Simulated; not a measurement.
# K2NaZnF6, r2SCAN: a self-consistent calculation at fixed positions

Program: an electronic-structure code (development build), plane waves with its own PAW datasets. The cell is a known structure type with other elements put in, then strained and with its atoms displaced. It was generated, and needn't be a real material.

## Input

Lengths are in Å, energies in eV and positions fractional. Keys for the starting density, mixing and convergence are left out.

```yaml
crystal:
  lattice:
    - [0.051636, 4.167654, 4.181958]
    - [4.076602, -0.004498, 4.238092]
    - [3.966462, 4.113648, 0.105643]
  atoms:
    - { symbol: K, position: [0.236976, 0.23922, 0.216879] }
    - { symbol: K, position: [0.747111, 0.7464, 0.750762] }
    - { symbol: Na, position: [0.484773, 0.521969, 0.517144] }
    - { symbol: Zn, position: [0.999311, 0.986013, 0.998597] }
    - { symbol: F, position: [0.792395, 0.230881, 0.21261] }
    - { symbol: F, position: [0.226579, 0.759306, 0.24856] }
    - { symbol: F, position: [0.23396, 0.755502, 0.797267] }
    - { symbol: F, position: [0.770944, 0.220315, 0.769741] }
    - { symbol: F, position: [0.259292, 0.237695, 0.784694] }
    - { symbol: F, position: [0.784923, 0.777523, 0.20725] }
kpoints:
  mp_grid: { grid: [4, 4, 4], shift: [0.0, 0.0, 0.5] }
magnetization:
  spin_polarized: false
scf:
  occupations: { method: fermi_dirac }
  lower_state_search: "off"
hamiltonian:
  pseudopotentials: { kind: paw }
  xc: r2scan
basis:
  ecutwfc: 500
```

## Result

- Free energy: -12765.9335 eV per cell, -1276.5934 eV per atom (its zero depends on the PAW datasets)
- Energy extrapolated to zero smearing: -12765.8418 eV per cell
- Valence electrons: 81
- k-points at the start of the run: 32
- Spin: not polarised

Electrons near each atom are the smooth valence density's integral over a sphere (radii in Å: K 1.40, Na 1.40, Zn 1.40, F 0.96). The spheres may overlap, only waves up to 11 Å⁻¹ are summed, and the values aren't ionic charges.

| Atom | Electrons |
|---|---|
| K 1 | 7.86 |
| K 2 | 7.81 |
| Na 3 | 8.64 |
| Zn 4 | 13.05 |
| F 5 | 6.71 |
| F 6 | 6.72 |
| F 7 | 6.79 |
| F 8 | 6.73 |
| F 9 | 6.71 |
| F 10 | 6.79 |

Long-wave Fourier components of the smooth valence density, as its integral over the cell times exp(-iG·r), in electrons:

| h k l | d, Å | Re | Im |
|---|---|---|---|
| 0 1 0 | 4.798 | 6.76 | 1.95 |
| 1 1 1 | 4.788 | 2.74 | 1.61 |
| 1 0 0 | 4.707 | 7.83 | -1.04 |
| 0 0 1 | 4.625 | 11.0 | 0.97 |
| 1 1 0 | 4.154 | 17.1 | 2.06 |
| 1 0 1 | 4.142 | 16.8 | -4.09 |
| 0 1 1 | 3.993 | 17.3 | -3.03 |
| 2 1 1 | 2.952 | 13.8 | 4.25 |
| 1 2 1 | 2.938 | 13.4 | 5.42 |
| 0 1 -1 | 2.915 | 14.3 | 0.13 |
| 1 -1 0 | 2.896 | 14.2 | 1.82 |
| 1 1 2 | 2.854 | 13.1 | 2.00 |
| 1 0 -1 | 2.823 | 14.9 | 3.66 |
| 2 2 1 | 2.529 | 3.01 | 3.76 |

This state isn't known to be the ground state.
